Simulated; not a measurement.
# S7Sb2Hg2, a composed functional: a self-consistent calculation at fixed positions

Program: an electronic-structure code (development build), plane waves with its own PAW datasets. The cell is a known structure type with other elements put in, at an estimated volume. It was generated, and needn't be a real material.

## Input

Lengths are in Å, energies in eV and positions fractional. Keys for the starting density, mixing and convergence are left out.

```yaml
crystal:
  lattice:
    - [0.0, 6.020975, 0.0]
    - [5.624709, -3.010488, 0.0]
    - [2.0086, 0.0, -8.159108]
  atoms:
    - { symbol: S, position: [0.7886, 0.0526, 0.7638] }
    - { symbol: S, position: [0.736, 0.9474, 0.2362] }
    - { symbol: S, position: [0.6253, 0.5186, 0.6437] }
    - { symbol: S, position: [0.1067, 0.4814, 0.3563] }
    - { symbol: Sb, position: [0.9208, 0.8262, 0.7056] }
    - { symbol: Sb, position: [0.0946, 0.1738, 0.2944] }
    - { symbol: Hg, position: [0.2092, 0.4184, 0.8025] }
    - { symbol: Hg, position: [0.7908, 0.5816, 0.1975] }
    - { symbol: S, position: [0.1217, 0.7466, 0.8926] }
    - { symbol: S, position: [0.3751, 0.2534, 0.1074] }
    - { symbol: S, position: [0.2188, 0.0, 0.5] }
kpoints:
  mp_grid: { grid: [4, 4, 3], shift: [0.0, 0.5, 0.0] }
magnetization:
  spin_polarized: false
scf:
  occupations: { method: fermi_dirac }
  lower_state_search: "off"
hamiltonian:
  pseudopotentials: { kind: paw }
  xc: { exchange: { rpw86: 0.69, pbe: 0.31 }, correlation: pbesol }
basis:
  ecutwfc: 420
```

## Result

- Free energy: -47225.3330 eV per cell, -4293.2121 eV per atom (its zero depends on the PAW datasets)
- Energy extrapolated to zero smearing: -47225.3329 eV per cell
- Valence electrons: 112
- k-points at the start of the run: 16
- Spin: not polarised

Electrons near each atom are the smooth valence density's integral over a sphere (radii in Å: S 1.32, Sb 1.40, Hg 1.40). The spheres may overlap, only waves up to 11 Å⁻¹ are summed, and the values aren't ionic charges.

| Atom | Electrons |
|---|---|
| S 1 | 5.55 |
| S 2 | 5.55 |
| S 3 | 5.55 |
| S 4 | 5.55 |
| Sb 5 | 14.22 |
| Sb 6 | 14.22 |
| Hg 7 | 18.48 |
| Hg 8 | 18.48 |
| S 9 | 5.55 |
| S 10 | 5.55 |
| S 11 | 5.74 |

Long-wave Fourier components of the smooth valence density, as its integral over the cell times exp(-iG·r), in electrons:

| h k l | d, Å | Re | Im |
|---|---|---|---|
| 0 0 1 | 8.159 | 1.81 | 0.00 |
| 0 1 0 | 5.462 | -14.3 | 0.00 |
| 1 0 0 | 5.273 | 31.1 | -2.37 |
| 1 -1 0 | 5.273 | 31.1 | -2.37 |
| 0 1 1 | 5.142 | -19.2 | 0.00 |
| 1 0 1 | 4.682 | 9.86 | 0.97 |
| 1 -1 -1 | 4.682 | 9.86 | 0.97 |
| 1 0 -1 | 4.213 | -16.6 | -0.53 |
| 1 -1 1 | 4.213 | -16.6 | -0.53 |
| 0 1 -1 | 4.107 | -2.49 | 0.00 |
| 0 0 2 | 4.080 | -46.1 | 0.00 |
| 0 1 2 | 3.723 | 23.0 | 0.00 |
| 1 0 2 | 3.424 | 6.26 | -0.59 |
| 1 -1 -2 | 3.424 | 6.26 | -0.59 |

This state isn't known to be the ground state.
